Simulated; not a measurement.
# Rb2Ag6Se4, a composed functional: a self-consistent calculation at fixed positions

Program: an electronic-structure code (development build), plane waves with its own PAW datasets. The cell is a known structure type with other elements put in, at an estimated volume. It was generated, and needn't be a real material.

## Input

Lengths are in Å, energies in eV and positions fractional. Keys for the starting density, mixing and convergence are left out.

```yaml
crystal:
  lattice:
    - [0.0, 4.2588, 0.0]
    - [8.003755, -2.1294, 0.0]
    - [3.419478, 0.0, -8.366666]
  atoms:
    - { symbol: Rb, position: [0.1354, 0.2708, 0.9574] }
    - { symbol: Rb, position: [0.8646, 0.7292, 0.0426] }
    - { symbol: Ag, position: [0.5942, 0.1884, 0.3623] }
    - { symbol: Ag, position: [0.4058, 0.8116, 0.6377] }
    - { symbol: Ag, position: [0.689, 0.378, 0.5705] }
    - { symbol: Ag, position: [0.311, 0.622, 0.4295] }
    - { symbol: Ag, position: [0.0609, 0.1218, 0.5968] }
    - { symbol: Ag, position: [0.9391, 0.8782, 0.4032] }
    - { symbol: Se, position: [0.477, 0.954, 0.2485] }
    - { symbol: Se, position: [0.523, 0.046, 0.7515] }
    - { symbol: Se, position: [0.1921, 0.3842, 0.3247] }
    - { symbol: Se, position: [0.8079, 0.6158, 0.6753] }
kpoints:
  mp_grid: { grid: [5, 3, 2], shift: [0.5, 0.0, 0.5] }
magnetization:
  spin_polarized: false
scf:
  occupations: { method: gaussian, width: 0.0267 }
  lower_state_search: "off"
hamiltonian:
  pseudopotentials: { kind: paw }
  xc: { exchange: slater, correlation: pbe }
basis:
  ecutwfc: 420
```

## Result

- Free energy: -72072.2887 eV per cell, -6006.0241 eV per atom (its zero depends on the PAW datasets)
- Energy extrapolated to zero smearing: -72072.2887 eV per cell
- Valence electrons: 196
- k-points at the start of the run: 15
- Spin: not polarised

Electrons near each atom are the smooth valence density's integral over a sphere (radii in Å: Rb 1.40, Ag 1.40, Se 1.40). The spheres may overlap, only waves up to 11 Å⁻¹ are summed, and the values aren't ionic charges.

| Atom | Electrons |
|---|---|
| Rb 1 | 7.43 |
| Rb 2 | 7.43 |
| Ag 3 | 18.21 |
| Ag 4 | 18.21 |
| Ag 5 | 18.21 |
| Ag 6 | 18.21 |
| Ag 7 | 18.26 |
| Ag 8 | 18.26 |
| Se 9 | 15.21 |
| Se 10 | 15.21 |
| Se 11 | 15.13 |
| Se 12 | 15.13 |

Long-wave Fourier components of the smooth valence density, as its integral over the cell times exp(-iG·r), in electrons:

| h k l | d, Å | Re | Im |
|---|---|---|---|
| 0 0 1 | 8.367 | -83.2 | 0.00 |
| 0 1 0 | 7.409 | 17.7 | 0.00 |
| 0 1 1 | 7.019 | -3.65 | 0.00 |
| 0 1 -1 | 4.729 | 7.39 | 0.00 |
| 0 1 2 | 4.430 | -11.3 | 0.00 |
| 0 0 2 | 4.183 | -6.53 | 0.00 |
| 1 0 0 | 4.093 | -17.1 | 0.00 |
| 1 -1 0 | 4.093 | -17.1 | 0.00 |
| 0 2 1 | 3.992 | 24.2 | 0.00 |
| 1 0 1 | 3.838 | -9.24 | 0.00 |
| 1 -1 -1 | 3.838 | -9.24 | 0.00 |
| 0 2 0 | 3.704 | -4.92 | 0.00 |
| 1 0 -1 | 3.534 | 20.1 | 0.00 |
| 1 -1 1 | 3.534 | 20.1 | 0.00 |

This state isn't known to be the ground state.
